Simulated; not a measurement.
# KBr, PBE: a self-consistent calculation at fixed positions

Program: an electronic-structure code (development build), plane waves with its own PAW datasets. The cell is a known structure type with other elements put in, then strained and with its atoms displaced. It was generated, and needn't be a real material.

## Input

Lengths are in Å, energies in eV and positions fractional. Keys for the starting density, mixing and convergence are left out.

```yaml
crystal:
  lattice:
    - [0.002912, 3.295648, 3.305812]
    - [3.291442, -0.002141, 3.310866]
    - [3.296461, 3.305721, -0.00716]
  atoms:
    - { symbol: K, position: [0.048018, 0.03546, 0.968823] }
    - { symbol: Br, position: [0.485402, 0.456968, 0.535096] }
kpoints:
  mp_grid: { grid: [5, 5, 5], shift: [0.5, 0.0, 0.0] }
magnetization:
  spin_polarized: false
scf:
  occupations: { method: cold, width: 0.0351 }
  lower_state_search: "off"
hamiltonian:
  pseudopotentials: { kind: paw }
  xc: pbe
basis:
  ecutwfc: 420
```

## Result

- Free energy: -4324.3247 eV per cell, -2162.1624 eV per atom (its zero depends on the PAW datasets)
- Energy extrapolated to zero smearing: -4324.3247 eV per cell
- Valence electrons: 16
- k-points at the start of the run: 63
- Spin: not polarised

Electrons near each atom are the smooth valence density's integral over a sphere (radii in Å: K 1.40, Br 1.40). The spheres may overlap, only waves up to 11 Å⁻¹ are summed, and the values aren't ionic charges.

| Atom | Electrons |
|---|---|
| K 1 | 7.85 |
| Br 2 | 6.13 |

Long-wave Fourier components of the smooth valence density, as its integral over the cell times exp(-iG·r), in electrons:

| h k l | d, Å | Re | Im |
|---|---|---|---|
| 0 0 1 | 3.821 | 1.87 | 2.10 |
| 0 1 0 | 3.814 | 1.89 | -2.46 |
| 1 1 1 | 3.810 | 1.60 | -2.55 |
| 1 0 0 | 3.806 | 1.63 | -2.18 |
| 1 1 0 | 3.312 | 7.98 | -1.50 |
| 1 0 1 | 3.302 | 8.86 | -1.02 |
| 0 1 1 | 3.292 | 8.89 | 0.02 |
| 0 1 -1 | 2.343 | 4.81 | -0.84 |
| 1 0 -1 | 2.336 | 4.76 | -1.35 |
| 1 2 1 | 2.334 | 4.60 | -1.39 |
| 1 1 2 | 2.334 | 5.25 | -0.62 |
| 2 1 1 | 2.334 | 4.51 | -1.89 |
| 1 -1 0 | 2.329 | 5.23 | -0.56 |
| 1 1 -1 | 1.998 | 1.64 | -2.34 |

This state isn't known to be the ground state.
